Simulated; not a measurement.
# Er2As2, PBE +U: a self-consistent calculation at fixed positions

Program: an electronic-structure code (development build), plane waves with its own PAW datasets. The cell is a known structure type with other elements put in, at an estimated volume. It was generated, and needn't be a real material.

## Input

Lengths are in Å, energies in eV and positions fractional. Keys for the starting density, mixing and convergence are left out.

```yaml
crystal:
  lattice:
    - [5.78463998, 2.89231999, 2.89231999]
    - [2.89231999, 5.78463998, 2.89231999]
    - [2.89231999, 2.89231999, 5.78463998]
  atoms:
    - { symbol: Er, position: [0.0, 0.0, 0.0], spin: 3.0 }
    - { symbol: Er, position: [0.5, 0.5, 0.5], spin: -3.0 }
    - { symbol: As, position: [0.25, 0.25, 0.25] }
    - { symbol: As, position: [0.75, 0.75, 0.75] }
kpoints:
  mp_grid: { grid: [5, 5, 5], shift: [0.5, 0.5, 0.5] }
magnetization:
  spin_polarized: true
scf:
  occupations: { method: fermi_dirac, width: 0.02 }
hamiltonian:
  pseudopotentials: { kind: paw }
  xc: pbe
  hubbard:
    projectors: all-electron-ortho-atomic
    sites: [{ species: Er, l: f, u_eff: 3.22 }]
basis:
  ecutwfc: 420
```

## Result

- Free energy: -33891.3915 eV per cell, -8472.8479 eV per atom (its zero depends on the PAW datasets)
- Energy extrapolated to zero smearing: -33891.3903 eV per cell
- Valence electrons: 74
- k-points at the start of the run: 63 (the crystal's symmetry wasn't imposed)
- Spin: collinear
- Total spin moment of the cell: about 0.0 μB

Electrons near each atom are the smooth valence density's integral over a sphere (radii in Å: Er 1.40, As 1.40). The spheres may overlap, only waves up to 11 Å⁻¹ are summed, and the values aren't ionic charges. The spin moments are the program's own, from other spheres that don't overlap.

| Atom | Electrons | Spin moment, μB |
|---|---|---|
| Er 1 | 19.79 | 2.90 |
| Er 2 | 19.79 | -2.90 |
| As 3 | 14.23 | 0.00 |
| As 4 | 14.23 | 0.00 |

Long-wave Fourier components of the smooth valence density, as its integral over the cell times exp(-iG·r), in electrons:

| h k l | d, Å | Re | Im |
|---|---|---|---|
| 2 2 2 | 3.340 | 8.98 | 0.00 |
| 0 1 1 | 3.340 | 8.98 | 0.00 |
| 1 0 1 | 3.340 | 8.98 | 0.00 |
| 1 1 0 | 3.340 | 8.98 | 0.00 |
| 1 1 2 | 2.892 | 47.7 | 0.00 |
| 1 2 1 | 2.892 | 47.7 | 0.00 |
| 2 1 1 | 2.892 | 47.7 | 0.00 |
| 2 3 3 | 2.045 | 35.3 | 0.00 |
| 3 3 2 | 2.045 | 35.3 | 0.00 |
| 3 2 3 | 2.045 | 35.3 | 0.00 |
| 0 1 -1 | 2.045 | 35.3 | 0.00 |
| 1 0 -1 | 2.045 | 35.3 | 0.00 |
| 1 -1 0 | 2.045 | 35.3 | 0.00 |
| 1 2 3 | 1.744 | 4.84 | 0.00 |

This state isn't known to be the ground state. An open f shell has many self-consistent states, and a run often ends in a higher one.
